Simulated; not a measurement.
# Tl2AlGd2, RPBE: a self-consistent calculation at fixed positions

Program: an electronic-structure code (development build), plane waves with its own PAW datasets. The cell is a known structure type with other elements put in, then strained and with its atoms displaced. It was generated, and needn't be a real material.

## Input

Lengths are in Å, energies in eV and positions fractional. Keys for the starting density, mixing and convergence are left out.

```yaml
crystal:
  lattice:
    - [-2.442125, 3.144537, 4.879187]
    - [4.730459, -0.028731, -0.055372]
    - [2.403571, 3.032311, -4.825349]
  atoms:
    - { symbol: Tl, position: [0.705495, 0.565611, 0.744319] }
    - { symbol: Tl, position: [0.251472, 0.488984, 0.276511] }
    - { symbol: Al, position: [0.946898, 0.992388, 0.980964] }
    - { symbol: Gd, position: [0.292902, 0.784908, 0.725851] }
    - { symbol: Gd, position: [0.746195, 0.236664, 0.331183] }
kpoints:
  mp_grid: { grid: [4, 4, 4], shift: [0.5, 0.5, 0.0] }
magnetization:
  spin_polarized: false
scf:
  occupations: { method: fermi_dirac }
  lower_state_search: "off"
hamiltonian:
  pseudopotentials: { kind: paw }
  xc: rpbe
basis:
  ecutwfc: 420
```

## Result

- Free energy: -42131.1838 eV per cell, -8426.2368 eV per atom (its zero depends on the PAW datasets)
- Energy extrapolated to zero smearing: -42130.2924 eV per cell
- Valence electrons: 65
- k-points at the start of the run: 32
- Spin: not polarised

Electrons near each atom are the smooth valence density's integral over a sphere (radii in Å: Tl 1.40, Al 1.40, Gd 1.40). The spheres may overlap, only waves up to 11 Å⁻¹ are summed, and the values aren't ionic charges.

| Atom | Electrons |
|---|---|
| Tl 1 | 11.53 |
| Tl 2 | 11.44 |
| Al 3 | 1.97 |
| Gd 4 | 15.79 |
| Gd 5 | 15.80 |

Long-wave Fourier components of the smooth valence density, as its integral over the cell times exp(-iG·r), in electrons:

| h k l | d, Å | Re | Im |
|---|---|---|---|
| 1 0 0 | 5.242 | -5.47 | 0.72 |
| 0 0 1 | 5.161 | -9.60 | 2.03 |
| 1 0 -1 | 4.823 | -4.00 | 2.91 |
| 1 -1 -1 | 4.286 | -6.87 | -5.26 |
| 0 1 0 | 4.207 | -12.4 | 2.86 |
| 1 -1 0 | 3.777 | -17.6 | 3.68 |
| 0 1 1 | 3.733 | -24.8 | 6.69 |
| 1 0 1 | 3.088 | 6.86 | -7.07 |
| 2 -1 -1 | 3.017 | 24.3 | 3.05 |
| 1 -1 -2 | 2.964 | 13.9 | 3.89 |
| 1 1 0 | 2.941 | 18.5 | -3.56 |
| 0 1 -1 | 2.932 | 23.0 | 1.51 |
| 2 0 -1 | 2.872 | 9.84 | -1.41 |
| 1 0 -2 | 2.832 | 13.7 | 3.21 |

This state isn't known to be the ground state.
